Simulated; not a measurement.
# Na2Fe2O4, PBE +U: a self-consistent calculation at fixed positions

Program: an electronic-structure code (development build), plane waves with its own PAW datasets. The cell is disordered. It was generated, and needn't be a real material.

## Input

Lengths are in Å, energies in eV and positions fractional. Keys for the starting density, mixing and convergence are left out.

```yaml
crystal:
  lattice:
    - [3.893907, 0.273126, -1.683586]
    - [-0.06844, 4.822628, -0.365688]
    - [3.586589, 0.508055, 3.237111]
  atoms:
    - { symbol: Na, position: [0.585615, 0.915212, 0.545702] }
    - { symbol: Na, position: [0.51605, 0.316023, 0.14341] }
    - { symbol: Fe, position: [0.000429, 0.208817, 0.631902] }
    - { symbol: Fe, position: [0.445648, 0.436172, 0.671406] }
    - { symbol: O, position: [0.159908, 0.922434, 0.258979] }
    - { symbol: O, position: [0.592219, 0.761734, 0.005521] }
    - { symbol: O, position: [0.072845, 0.593394, 0.123981] }
    - { symbol: O, position: [0.012893, 0.704059, 0.825475] }
kpoints:
  mp_grid: { grid: [5, 4, 4], shift: [0.5, 0.0, 0.0] }
magnetization:
  spin_polarized: false
scf:
  occupations: { method: fermi_dirac, width: 0.0401 }
hamiltonian:
  pseudopotentials: { kind: paw }
  xc: pbe
  hubbard:
    projectors: all-electron-ortho-atomic
    sites: [{ species: Fe, l: d, u_eff: 4.38 }]
basis:
  ecutwfc: 420
```

## Result

- Free energy: -14180.1718 eV per cell, -1772.5215 eV per atom (its zero depends on the PAW datasets)
- Energy extrapolated to zero smearing: -14180.1693 eV per cell
- Valence electrons: 74
- k-points at the start of the run: 42
- Spin: not polarised

Electrons near each atom are the smooth valence density's integral over a sphere (radii in Å: Na 1.40, Fe 1.40, O 0.95). The spheres may overlap, only waves up to 11 Å⁻¹ are summed, and the values aren't ionic charges.

| Atom | Electrons |
|---|---|
| Na 1 | 8.69 |
| Na 2 | 8.76 |
| Fe 3 | 15.46 |
| Fe 4 | 15.64 |
| O 5 | 5.45 |
| O 6 | 5.47 |
| O 7 | 5.45 |
| O 8 | 5.51 |

Eigenvalues of the Hubbard occupation matrices (for one spin):

- Fe 3 3d: 0.07 0.53 0.90 0.97 0.98
- Fe 4 3d: 0.18 0.34 0.96 0.97 0.98

Long-wave Fourier components of the smooth valence density, as its integral over the cell times exp(-iG·r), in electrons:

| h k l | d, Å | Re | Im |
|---|---|---|---|
| 0 1 0 | 4.821 | -6.29 | -6.22 |
| 0 0 1 | 4.411 | -7.19 | 13.5 |
| 1 0 0 | 3.850 | -5.08 | -4.06 |
| 1 0 1 | 3.788 | -2.37 | 1.46 |
| 0 1 1 | 3.271 | -0.42 | 4.83 |
| 0 1 -1 | 3.237 | -14.4 | 17.1 |
| 1 1 0 | 3.116 | 6.14 | 4.86 |
| 1 1 1 | 3.097 | -0.02 | 10.8 |
| 1 -1 0 | 2.912 | 9.85 | 4.67 |
| 1 -1 1 | 2.873 | -19.4 | -3.97 |
| 1 0 -1 | 2.440 | 0.89 | -1.10 |
| 0 2 0 | 2.410 | -6.20 | 10.1 |
| 1 0 2 | 2.392 | -7.16 | 15.8 |
| 1 1 -1 | 2.211 | -3.57 | 5.22 |

This state isn't known to be the ground state.
